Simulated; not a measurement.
# Cl6K2Ti, PBE: a self-consistent calculation at fixed positions

Program: an electronic-structure code (development build), plane waves with its own PAW datasets. The cell is strained, with displaced atoms. It was generated, and needn't be a real material.

## Input

Lengths are in Å, energies in eV and positions fractional. Keys for the starting density, mixing and convergence are left out.

```yaml
crystal:
  lattice:
    - [0.019928, 4.772788, 4.717092]
    - [4.696103, -0.040628, 4.777649]
    - [4.681251, 4.818492, -0.025776]
  atoms:
    - { symbol: Cl, position: [0.768394, 0.237114, 0.230847] }
    - { symbol: Cl, position: [0.243321, 0.756768, 0.240264] }
    - { symbol: Cl, position: [0.23166, 0.762127, 0.759919] }
    - { symbol: Cl, position: [0.76235, 0.23734, 0.756563] }
    - { symbol: Cl, position: [0.236546, 0.239047, 0.759623] }
    - { symbol: Cl, position: [0.75979, 0.745456, 0.248483] }
    - { symbol: K, position: [0.250447, 0.250514, 0.246713] }
    - { symbol: K, position: [0.74788, 0.759148, 0.753473] }
    - { symbol: Ti, position: [0.003583, 0.004608, 0.996153] }
kpoints:
  mp_grid: { grid: [4, 3, 3], shift: [0.5, 0.5, 0.0] }
magnetization:
  spin_polarized: false
scf:
  occupations: { method: fermi_dirac }
  lower_state_search: "off"
hamiltonian:
  pseudopotentials: { kind: paw }
  xc: pbe
basis:
  ecutwfc: 420
```

## Result

- Free energy: -12067.8085 eV per cell, -1340.8676 eV per atom (its zero depends on the PAW datasets)
- Energy extrapolated to zero smearing: -12067.8084 eV per cell
- Valence electrons: 72
- k-points at the start of the run: 18
- Spin: not polarised

Electrons near each atom are the smooth valence density's integral over a sphere (radii in Å: Cl 1.28, K 1.40, Ti 1.40). The spheres may overlap, only waves up to 11 Å⁻¹ are summed, and the values aren't ionic charges.

| Atom | Electrons |
|---|---|
| Cl 1 | 6.31 |
| Cl 2 | 6.26 |
| Cl 3 | 6.29 |
| Cl 4 | 6.27 |
| Cl 5 | 6.29 |
| Cl 6 | 6.25 |
| K 7 | 7.81 |
| K 8 | 7.81 |
| Ti 9 | 11.44 |

Long-wave Fourier components of the smooth valence density, as its integral over the cell times exp(-iG·r), in electrons:

| h k l | d, Å | Re | Im |
|---|---|---|---|
| 0 1 0 | 5.530 | 12.2 | -0.20 |
| 0 0 1 | 5.506 | 12.3 | 0.23 |
| 1 1 1 | 5.468 | 11.2 | -0.13 |
| 1 0 0 | 5.437 | 12.6 | -0.20 |
| 1 0 1 | 4.815 | 6.60 | 0.20 |
| 1 1 0 | 4.760 | 6.56 | -0.76 |
| 0 1 1 | 4.679 | 6.69 | 0.60 |
| 0 1 -1 | 3.416 | 10.8 | -1.67 |
| 1 1 2 | 3.357 | 10.8 | -0.90 |
| 2 1 1 | 3.355 | 10.7 | -0.69 |
| 1 -1 0 | 3.354 | 10.9 | 0.46 |
| 1 2 1 | 3.349 | 10.7 | -1.79 |
| 1 0 -1 | 3.324 | 10.8 | -0.59 |
| 1 -1 1 | 2.908 | 6.26 | 0.28 |

This state isn't known to be the ground state.
